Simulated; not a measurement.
# LuCd, a composed functional: a self-consistent calculation at fixed positions

Program: an electronic-structure code (development build), plane waves with its own PAW datasets. The cell is a known structure type with other elements put in, then strained and with its atoms displaced. It was generated, and needn't be a real material.

## Input

Lengths are in Å, energies in eV and positions fractional. Keys for the starting density, mixing and convergence are left out.

```yaml
crystal:
  lattice:
    - [3.747494, -0.039874, -0.014179]
    - [-0.039874, 3.795126, 0.051907]
    - [-0.014179, 0.051907, 3.796804]
  atoms:
    - { symbol: Lu, position: [0.082092, 0.908565, 0.9941] }
    - { symbol: Cd, position: [0.487671, 0.557221, 0.578197] }
kpoints:
  mp_grid: { grid: [5, 5, 5], shift: [0.0, 0.0, 0.0] }
magnetization:
  spin_polarized: false
scf:
  occupations: { method: tetrahedron }
  lower_state_search: "off"
hamiltonian:
  pseudopotentials: { kind: paw }
  xc: { exchange: pbe, correlation: none }
basis:
  ecutwfc: 420
```

## Result

- Free energy: -22801.0723 eV per cell, -11400.5361 eV per atom (its zero depends on the PAW datasets)
- Valence electrons: 45
- k-points at the start of the run: 63
- Spin: not polarised

Electrons near each atom are the smooth valence density's integral over a sphere (radii in Å: Lu 1.40, Cd 1.40). The spheres may overlap, only waves up to 11 Å⁻¹ are summed, and the values aren't ionic charges.

| Atom | Electrons |
|---|---|
| Lu 1 | 22.84 |
| Cd 2 | 18.93 |

Long-wave Fourier components of the smooth valence density, as its integral over the cell times exp(-iG·r), in electrons:

| h k l | d, Å | Re | Im |
|---|---|---|---|
| 0 0 1 | 3.796 | 5.66 | 8.02 |
| 0 1 0 | 3.793 | 1.71 | 15.9 |
| 1 0 0 | 3.747 | 1.37 | -10.7 |
| 0 1 1 | 2.720 | 21.4 | -0.16 |
| 1 -1 0 | 2.694 | 18.6 | -8.91 |
| 1 0 -1 | 2.676 | 23.9 | -1.73 |
| 1 0 1 | 2.657 | 25.3 | -12.2 |
| 0 1 -1 | 2.647 | 25.7 | 9.70 |
| 1 1 0 | 2.638 | 27.4 | -2.46 |
| 1 -1 -1 | 2.223 | -0.12 | -20.9 |
| 1 1 1 | 2.181 | 6.42 | 8.36 |
| 1 -1 1 | 2.172 | -3.27 | -11.3 |
| 1 1 -1 | 2.152 | 3.79 | -1.78 |
| 0 0 2 | 1.898 | 16.6 | -6.24 |

This state isn't known to be the ground state.
